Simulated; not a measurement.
# F6FeMn, r2SCAN: a self-consistent calculation at fixed positions

Program: an electronic-structure code (development build), plane waves with its own PAW datasets. The cell is a known structure type with other elements put in, then strained and with its atoms displaced. It was generated, and needn't be a real material.

## Input

Lengths are in Å, energies in eV and positions fractional. Keys for the starting density, mixing and convergence are left out.

```yaml
crystal:
  lattice:
    - [2.703532, 4.825171, 0.012919]
    - [-2.701714, 4.824121, 0.033331]
    - [-0.018449, -3.193089, 4.732046]
  atoms:
    - { symbol: F, position: [0.346428, 0.166188, 0.253718] }
    - { symbol: F, position: [0.739239, 0.35861, 0.273062] }
    - { symbol: F, position: [0.177016, 0.727439, 0.272719] }
    - { symbol: F, position: [0.630101, 0.826193, 0.736802] }
    - { symbol: F, position: [0.262298, 0.64351, 0.737389] }
    - { symbol: F, position: [0.847399, 0.254509, 0.740878] }
    - { symbol: Fe, position: [0.999803, 0.003642, 0.990849] }
    - { symbol: Mn, position: [0.502796, 0.506785, 0.49697] }
kpoints:
  mp_grid: { grid: [4, 4, 4], shift: [0.0, 0.5, 0.5] }
magnetization:
  spin_polarized: false
scf:
  occupations: { method: gaussian, width: 0.0416 }
  lower_state_search: "off"
hamiltonian:
  pseudopotentials: { kind: paw }
  xc: r2scan
total_charge: -2
basis:
  ecutwfc: 500
```

## Result

- Free energy: -13239.6556 eV per cell, -1654.9570 eV per atom (its zero depends on the PAW datasets)
- Energy extrapolated to zero smearing: -13239.6404 eV per cell
- Valence electrons: 75
- k-points at the start of the run: 32
- Spin: not polarised

Electrons near each atom are the smooth valence density's integral over a sphere (radii in Å: F 0.96, Fe 1.40, Mn 1.40). The spheres may overlap, only waves up to 11 Å⁻¹ are summed, and the values aren't ionic charges.

| Atom | Electrons |
|---|---|
| F 1 | 6.75 |
| F 2 | 6.78 |
| F 3 | 6.79 |
| F 4 | 6.77 |
| F 5 | 6.76 |
| F 6 | 6.76 |
| Fe 7 | 15.31 |
| Mn 8 | 15.53 |

Long-wave Fourier components of the smooth valence density, as its integral over the cell times exp(-iG·r), in electrons:

| h k l | d, Å | Re | Im |
|---|---|---|---|
| 0 0 1 | 4.747 | -2.40 | 0.63 |
| 1 1 -1 | 4.556 | -2.93 | -0.28 |
| 0 1 0 | 4.491 | -1.85 | 0.34 |
| 1 0 0 | 4.475 | -1.39 | -0.87 |
| 1 1 0 | 4.012 | 32.8 | -2.52 |
| 1 0 -1 | 3.936 | 32.3 | -1.41 |
| 0 1 -1 | 3.911 | 33.3 | -2.73 |
| 0 1 1 | 2.857 | 14.6 | 0.07 |
| 1 1 -2 | 2.852 | 14.4 | -3.14 |
| 1 0 1 | 2.839 | 14.2 | 0.61 |
| 2 1 -1 | 2.764 | 7.02 | -3.19 |
| 1 2 -1 | 2.764 | 7.68 | -3.75 |
| 1 -1 0 | 2.703 | 7.47 | 1.94 |
| 1 1 1 | 2.463 | 1.66 | 1.00 |

This state isn't known to be the ground state.
